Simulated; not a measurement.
# SNa2, PBE: a self-consistent calculation at fixed positions

Program: an electronic-structure code (development build), plane waves with its own PAW datasets. The cell is a known structure type with other elements put in, then strained and with its atoms displaced. It was generated, and needn't be a real material.

## Input

Lengths are in Å, energies in eV and positions fractional. Keys for the starting density, mixing and convergence are left out.

```yaml
crystal:
  lattice:
    - [0.155655, 3.251878, 3.186746]
    - [3.475033, -0.019105, 3.361506]
    - [3.407787, 3.359393, 0.048141]
  atoms:
    - { symbol: S, position: [0.986183, 0.987759, 0.032051] }
    - { symbol: Na, position: [0.228581, 0.270561, 0.275236] }
    - { symbol: Na, position: [0.813429, 0.733343, 0.780301] }
kpoints:
  mp_grid: { grid: [5, 5, 5], shift: [0.0, 0.5, 0.0] }
magnetization:
  spin_polarized: false
scf:
  occupations: { method: gaussian, width: 0.021 }
  lower_state_search: "off"
hamiltonian:
  pseudopotentials: { kind: paw }
  xc: pbe
basis:
  ecutwfc: 420
```

## Result

- Free energy: -3878.0138 eV per cell, -1292.6713 eV per atom (its zero depends on the PAW datasets)
- Energy extrapolated to zero smearing: -3878.0138 eV per cell
- Valence electrons: 24
- k-points at the start of the run: 63
- Spin: not polarised

Electrons near each atom are the smooth valence density's integral over a sphere (radii in Å: S 1.32, Na 1.40). The spheres may overlap, only waves up to 11 Å⁻¹ are summed, and the values aren't ionic charges.

| Atom | Electrons |
|---|---|
| S 1 | 5.29 |
| Na 2 | 8.29 |
| Na 3 | 8.29 |

Long-wave Fourier components of the smooth valence density, as its integral over the cell times exp(-iG·r), in electrons:

| h k l | d, Å | Re | Im |
|---|---|---|---|
| 0 1 0 | 3.921 | 2.26 | 0.33 |
| 1 1 1 | 3.887 | 1.66 | 0.62 |
| 0 0 1 | 3.814 | 3.99 | -0.81 |
| 1 0 0 | 3.651 | 7.33 | -0.17 |
| 0 1 1 | 3.357 | -10.4 | 2.17 |
| 1 0 1 | 3.312 | -9.52 | 3.65 |
| 1 1 0 | 3.243 | -10.4 | 2.45 |
| 1 2 1 | 2.416 | 12.9 | -3.84 |
| 1 1 2 | 2.392 | 11.8 | -5.92 |
| 0 1 -1 | 2.365 | 13.0 | 2.30 |
| 1 -1 0 | 2.325 | 12.2 | -1.30 |
| 2 1 1 | 2.272 | 10.8 | -4.53 |
| 1 0 -1 | 2.257 | 12.4 | 0.83 |
| 1 2 2 | 2.063 | 1.42 | -0.46 |

This state isn't known to be the ground state.
